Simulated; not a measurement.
# Sm2P2, r2SCAN: a self-consistent calculation at fixed positions

Program: an electronic-structure code (development build), plane waves with its own PAW datasets. The cell is a known structure type with other elements put in, at an estimated volume. It was generated, and needn't be a real material.

## Input

Lengths are in Å, energies in eV and positions fractional. Keys for the starting density, mixing and convergence are left out.

```yaml
crystal:
  lattice:
    - [5.65769704, 2.82884852, 2.82884852]
    - [2.82884852, 5.65769704, 2.82884852]
    - [2.82884852, 2.82884852, 5.65769704]
  atoms:
    - { symbol: Sm, position: [0.0, 0.0, 0.0], spin: 5.0 }
    - { symbol: Sm, position: [0.5, 0.5, 0.5], spin: -5.0 }
    - { symbol: P, position: [0.25, 0.25, 0.25] }
    - { symbol: P, position: [0.75, 0.75, 0.75] }
kpoints:
  mp_grid: { grid: [5, 5, 5], shift: [0.5, 0.5, 0.5] }
magnetization:
  spin_polarized: true
scf:
  occupations: { method: fermi_dirac, width: 0.0262 }
hamiltonian:
  pseudopotentials: { kind: paw }
  xc: r2scan
basis:
  ecutwfc: 500
```

## Result

- Free energy: -18040.5248 eV per cell, -4510.1312 eV per atom (its zero depends on the PAW datasets)
- Energy extrapolated to zero smearing: -18040.5218 eV per cell
- Valence electrons: 42
- k-points at the start of the run: 63 (the crystal's symmetry wasn't imposed)
- Spin: collinear
- Total spin moment of the cell: about 0.0 μB

Electrons near each atom are the smooth valence density's integral over a sphere (radii in Å: Sm 1.40, P 1.39). The spheres may overlap, only waves up to 11 Å⁻¹ are summed, and the values aren't ionic charges. The spin moments are the program's own, from other spheres that don't overlap.

| Atom | Electrons | Spin moment, μB |
|---|---|---|
| Sm 1 | 13.73 | 5.20 |
| Sm 2 | 13.73 | -5.20 |
| P 3 | 4.71 | 0.00 |
| P 4 | 4.71 | 0.00 |

Long-wave Fourier components of the smooth valence density, as its integral over the cell times exp(-iG·r), in electrons:

| h k l | d, Å | Re | Im |
|---|---|---|---|
| 0 1 1 | 3.267 | 14.2 | 0.00 |
| 1 0 1 | 3.267 | 14.2 | 0.00 |
| 1 1 0 | 3.267 | 14.2 | 0.00 |
| 2 2 2 | 3.267 | 14.3 | 0.00 |
| 1 1 2 | 2.829 | 19.5 | 0.00 |
| 1 2 1 | 2.829 | 19.5 | 0.00 |
| 2 1 1 | 2.829 | 19.5 | 0.00 |
| 2 2 3 | 2.178 | -0.03 | 0.00 |
| 3 2 2 | 2.178 | 0.03 | 0.00 |
| 0 1 -1 | 2.000 | 10.7 | 0.00 |
| 1 0 -1 | 2.000 | 10.7 | 0.00 |
| 1 -1 0 | 2.000 | 10.7 | 0.00 |
| 2 3 3 | 2.000 | 10.7 | 0.00 |
| 3 2 3 | 2.000 | 10.7 | 0.00 |

This state isn't known to be the ground state. An open f shell has many self-consistent states, and a run often ends in a higher one.
